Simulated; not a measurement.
# EuKS2, PBE: a self-consistent calculation at fixed positions

Program: an electronic-structure code (development build), plane waves with its own PAW datasets. The cell matches entry 2105800 of the Crystallography Open Database, at 1.007 times its volume per atom.

## Input

Lengths are in Å, energies in eV and positions fractional. Keys for the starting density, mixing and convergence are left out.

```yaml
crystal:
  lattice:
    - [4.107298, 0.0, 0.0]
    - [-2.053649, 3.557026, 0.0]
    - [-2.053649, 1.185675, 7.290055]
  atoms:
    - { symbol: Eu, position: [0.5, 0.5, 0.5] }
    - { symbol: K, position: [0.0, 0.0, 0.0] }
    - { symbol: S, position: [0.23536, 0.76464, 0.70608] }
    - { symbol: S, position: [0.76464, 0.23536, 0.29392] }
kpoints:
  mp_grid: { grid: [5, 5, 3], shift: [0.5, 0.5, 0.0] }
magnetization:
  spin_polarized: false
scf:
  occupations: { method: fermi_dirac }
  lower_state_search: "off"
hamiltonian:
  pseudopotentials: { kind: paw }
  xc: pbe
basis:
  ecutwfc: 420
```

## Result

- Free energy: -12108.9155 eV per cell, -3027.2289 eV per atom (its zero depends on the PAW datasets)
- Energy extrapolated to zero smearing: -12108.5069 eV per cell
- Valence electrons: 38
- k-points at the start of the run: 24
- Spin: not polarised

Electrons near each atom are the smooth valence density's integral over a sphere (radii in Å: Eu 1.40, K 1.40, S 1.32). The spheres may overlap, only waves up to 11 Å⁻¹ are summed, and the values aren't ionic charges.

| Atom | Electrons |
|---|---|
| Eu 1 | 14.70 |
| K 2 | 7.86 |
| S 3 | 5.35 |
| S 4 | 5.35 |

Long-wave Fourier components of the smooth valence density, as its integral over the cell times exp(-iG·r), in electrons:

| h k l | d, Å | Re | Im |
|---|---|---|---|
| 0 0 1 | 7.290 | -10.1 | 0.00 |
| 0 0 2 | 3.645 | 11.0 | 0.00 |
| 0 1 0 | 3.511 | -4.46 | 0.00 |
| 1 -1 -1 | 3.511 | -4.46 | 0.00 |
| 1 0 0 | 3.511 | -4.46 | 0.00 |
| 0 1 1 | 3.383 | 9.79 | 0.00 |
| 1 0 -1 | 3.383 | 9.79 | 0.00 |
| 1 -1 0 | 3.383 | 9.79 | 0.00 |
| 0 1 -1 | 2.982 | 19.5 | 0.00 |
| 1 0 1 | 2.982 | 19.5 | 0.00 |
| 1 -1 -2 | 2.982 | 19.5 | 0.00 |
| 0 1 2 | 2.760 | -2.18 | 0.00 |
| 1 0 -2 | 2.760 | -2.18 | 0.00 |
| 1 -1 1 | 2.760 | -2.18 | 0.00 |

This state isn't known to be the ground state.
